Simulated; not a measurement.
# Sr2Cu6P5, r2SCAN: a self-consistent calculation at fixed positions

Program: an electronic-structure code (development build), plane waves with its own PAW datasets. The cell is a known structure type with other elements put in, at an estimated volume. It was generated, and needn't be a real material.

## Input

Lengths are in Å, energies in eV and positions fractional. Keys for the starting density, mixing and convergence are left out.

```yaml
crystal:
  lattice:
    - [0.0, 4.077285, 0.0]
    - [4.077285, 0.0, 0.0]
    - [2.038643, 2.038643, -12.315013]
  atoms:
    - { symbol: Sr, position: [0.35104, 0.35104, 0.29792] }
    - { symbol: Sr, position: [0.64896, 0.64896, 0.70208] }
    - { symbol: Cu, position: [0.05232, 0.55232, 0.89536] }
    - { symbol: Cu, position: [0.55232, 0.05232, 0.89536] }
    - { symbol: Cu, position: [0.94768, 0.44768, 0.10464] }
    - { symbol: Cu, position: [0.44768, 0.94768, 0.10464] }
    - { symbol: Cu, position: [0.75, 0.25, 0.5] }
    - { symbol: Cu, position: [0.25, 0.75, 0.5] }
    - { symbol: P, position: [0.5, 0.5, 0.0] }
    - { symbol: P, position: [0.1057, 0.1057, 0.7886] }
    - { symbol: P, position: [0.8943, 0.8943, 0.2114] }
    - { symbol: P, position: [0.1971, 0.1971, 0.6058] }
    - { symbol: P, position: [0.8029, 0.8029, 0.3942] }
kpoints:
  mp_grid: { grid: [5, 5, 2], shift: [0.5, 0.5, 0.0] }
magnetization:
  spin_polarized: false
scf:
  occupations: { method: fermi_dirac }
  lower_state_search: "off"
hamiltonian:
  pseudopotentials: { kind: paw }
  xc: r2scan
basis:
  ecutwfc: 500
```

## Result

- Free energy: -50700.3368 eV per cell, -3900.0259 eV per atom (its zero depends on the PAW datasets)
- Energy extrapolated to zero smearing: -50700.2908 eV per cell
- Valence electrons: 159
- k-points at the start of the run: 18
- Spin: not polarised

Electrons near each atom are the smooth valence density's integral over a sphere (radii in Å: Sr 1.40, Cu 1.40, P 1.39). The spheres may overlap, only waves up to 11 Å⁻¹ are summed, and the values aren't ionic charges.

| Atom | Electrons |
|---|---|
| Sr 1 | 8.16 |
| Sr 2 | 8.16 |
| Cu 3 | 18.69 |
| Cu 4 | 18.69 |
| Cu 5 | 18.69 |
| Cu 6 | 18.69 |
| Cu 7 | 18.67 |
| Cu 8 | 18.67 |
| P 9 | 4.76 |
| P 10 | 4.81 |
| P 11 | 4.81 |
| P 12 | 4.77 |
| P 13 | 4.77 |

Long-wave Fourier components of the smooth valence density, as its integral over the cell times exp(-iG·r), in electrons:

| h k l | d, Å | Re | Im |
|---|---|---|---|
| 0 0 1 | 12.315 | 15.7 | 0.00 |
| 0 0 2 | 6.157 | 39.0 | 0.00 |
| 0 0 3 | 4.105 | -46.9 | 0.00 |
| 0 1 1 | 4.022 | -3.88 | 0.00 |
| 1 0 1 | 4.022 | -3.88 | 0.00 |
| 0 1 0 | 4.022 | -3.88 | 0.00 |
| 1 0 0 | 4.022 | -3.88 | 0.00 |
| 0 1 -1 | 3.652 | 1.92 | 0.00 |
| 1 0 -1 | 3.652 | 1.92 | 0.00 |
| 0 1 2 | 3.652 | 1.92 | 0.00 |
| 1 0 2 | 3.652 | 1.92 | 0.00 |
| 0 1 3 | 3.141 | -1.57 | 0.00 |
| 1 0 3 | 3.141 | -1.57 | 0.00 |
| 0 1 -2 | 3.141 | -1.57 | 0.00 |

This state isn't known to be the ground state.
